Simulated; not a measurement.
# ZnO4H4C4, r2SCAN: a self-consistent calculation at fixed positions

Program: an electronic-structure code (development build), plane waves with its own PAW datasets. The cell is a crystal's, with a point defect. It was generated, and needn't be a real material.

## Input

Lengths are in Å, energies in eV and positions fractional. Keys for the starting density, mixing and convergence are left out.

```yaml
crystal:
  lattice:
    - [3.76976, 3.111583, 0.141955]
    - [3.802128, -3.152608, 0.051315]
    - [1.830621, -0.100548, -6.119547]
  atoms:
    - { symbol: Zn, position: [0.02172, 0.00627, 0.999506] }
    - { symbol: O, position: [0.800726, 0.200928, 0.770744] }
    - { symbol: O, position: [0.796295, 0.201999, 0.228003] }
    - { symbol: H, position: [0.409234, 0.402444, 0.585088] }
    - { symbol: C, position: [0.586121, 0.610516, 0.416289] }
    - { symbol: H, position: [0.217866, 0.562113, 0.670207] }
    - { symbol: H, position: [0.461529, 0.777514, 0.3295] }
    - { symbol: H, position: [0.298898, 0.311965, 0.491734] }
    - { symbol: C, position: [0.703019, 0.717697, 0.478936] }
    - { symbol: C, position: [0.546552, 0.202508, 0.749361] }
    - { symbol: C, position: [0.80921, 0.4519, 0.239801] }
    - { symbol: O, position: [0.41435, 0.007225, 0.903524] }
    - { symbol: O, position: [0.987769, 0.591287, 0.099779] }
kpoints:
  mp_grid: { grid: [4, 4, 3], shift: [0.5, 0.0, 0.0] }
magnetization:
  spin_polarized: false
scf:
  occupations: { method: fermi_dirac }
  lower_state_search: "off"
hamiltonian:
  pseudopotentials: { kind: paw }
  xc: r2scan
basis:
  ecutwfc: 500
```

## Result

- Free energy: -6651.2760 eV per cell, -511.6366 eV per atom (its zero depends on the PAW datasets)
- Energy extrapolated to zero smearing: -6651.1593 eV per cell
- Valence electrons: 56
- k-points at the start of the run: 24
- Spin: not polarised

Electrons near each atom are the smooth valence density's integral over a sphere (radii in Å: Zn 1.40, O 0.95, H 0.66, C 1.06). The spheres may overlap, only waves up to 11 Å⁻¹ are summed, and the values aren't ionic charges.

| Atom | Electrons |
|---|---|
| Zn 1 | 11.67 |
| O 2 | 5.93 |
| O 3 | 5.96 |
| H 4 | 0.69 |
| C 5 | 5.37 |
| H 6 | 0.50 |
| H 7 | 0.85 |
| H 8 | 0.55 |
| C 9 | 4.68 |
| C 10 | 4.81 |
| C 11 | 5.17 |
| O 12 | 5.82 |
| O 13 | 5.90 |

Long-wave Fourier components of the smooth valence density, as its integral over the cell times exp(-iG·r), in electrons:

| h k l | d, Å | Re | Im |
|---|---|---|---|
| 0 0 1 | 6.162 | 12.6 | -1.67 |
| 0 1 0 | 4.761 | 7.45 | -6.54 |
| 1 0 0 | 4.750 | 6.96 | 12.7 |
| 0 1 1 | 4.177 | 19.7 | 5.45 |
| 1 0 1 | 4.064 | 19.8 | -11.5 |
| 1 1 0 | 3.655 | 8.25 | -4.20 |
| 1 1 1 | 3.582 | 0.10 | 0.90 |
| 1 0 -1 | 3.519 | 8.68 | 2.42 |
| 0 1 -1 | 3.458 | 8.21 | -11.5 |
| 1 -1 0 | 3.131 | -3.09 | -2.60 |
| 0 0 2 | 3.081 | 2.50 | 1.82 |
| 0 1 2 | 2.850 | 5.68 | 19.3 |
| 1 1 -1 | 2.835 | 8.04 | 0.11 |
| 1 -1 -1 | 2.825 | -3.81 | -4.18 |

This state isn't known to be the ground state.
